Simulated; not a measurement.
# I5Y2, PBE: a self-consistent calculation at fixed positions

Program: an electronic-structure code (development build), plane waves with its own PAW datasets. The cell is a crystal's, with a point defect. It was generated, and needn't be a real material.

## Input

Lengths are in Å, energies in eV and positions fractional. Keys for the starting density, mixing and convergence are left out.

```yaml
crystal:
  lattice:
    - [7.562916, -0.004869, -0.017651]
    - [-3.785674, 6.566487, 0.013004]
    - [-3.799273, 2.194937, 7.042724]
  atoms:
    - { symbol: I, position: [0.059084, 0.586762, 0.242726] }
    - { symbol: I, position: [0.769794, 0.923038, 0.250915] }
    - { symbol: I, position: [0.915813, 0.3963, 0.736318] }
    - { symbol: I, position: [0.549149, 0.73576, 0.748923] }
    - { symbol: I, position: [0.256936, 0.064429, 0.761626] }
    - { symbol: "Y", position: [0.172976, 0.810348, 0.494581] }
    - { symbol: "Y", position: [0.822372, 0.16283, 0.505511] }
kpoints:
  mp_grid: { grid: [3, 3, 3], shift: [0.5, 0.5, 0.5] }
magnetization:
  spin_polarized: false
scf:
  occupations: { method: fermi_dirac }
  lower_state_search: "off"
hamiltonian:
  pseudopotentials: { kind: paw }
  xc: pbe
basis:
  ecutwfc: 420
```

## Result

- Free energy: -45269.8635 eV per cell, -6467.1234 eV per atom (its zero depends on the PAW datasets)
- Energy extrapolated to zero smearing: -45269.7883 eV per cell
- Valence electrons: 107
- k-points at the start of the run: 14
- Spin: not polarised

Electrons near each atom are the smooth valence density's integral over a sphere (radii in Å: I 1.40, Y 1.40). The spheres may overlap, only waves up to 11 Å⁻¹ are summed, and the values aren't ionic charges.

| Atom | Electrons |
|---|---|
| I 1 | 15.15 |
| I 2 | 15.12 |
| I 3 | 15.16 |
| I 4 | 15.15 |
| I 5 | 15.08 |
| Y 6 | 8.83 |
| Y 7 | 8.75 |

Long-wave Fourier components of the smooth valence density, as its integral over the cell times exp(-iG·r), in electrons:

| h k l | d, Å | Re | Im |
|---|---|---|---|
| 0 0 1 | 7.032 | -18.0 | 15.3 |
| 1 -1 -1 | 6.270 | 3.70 | -4.66 |
| 0 1 0 | 6.265 | 8.80 | 15.3 |
| 1 0 0 | 6.249 | 21.6 | 6.57 |
| 0 1 1 | 5.576 | 8.68 | 0.01 |
| 1 0 -1 | 5.573 | -19.2 | 15.0 |
| 1 -1 0 | 5.557 | -19.3 | 11.6 |
| 1 -1 -2 | 4.119 | -2.61 | -13.0 |
| 0 1 -1 | 4.109 | -17.9 | -0.28 |
| 1 0 1 | 4.101 | 3.38 | -16.9 |
| 1 -2 -1 | 3.790 | -23.4 | -9.39 |
| 1 1 0 | 3.786 | -11.1 | -11.6 |
| 2 -1 -1 | 3.781 | -15.7 | 9.00 |
| 1 0 -2 | 3.553 | -7.92 | -2.53 |

This state isn't known to be the ground state.
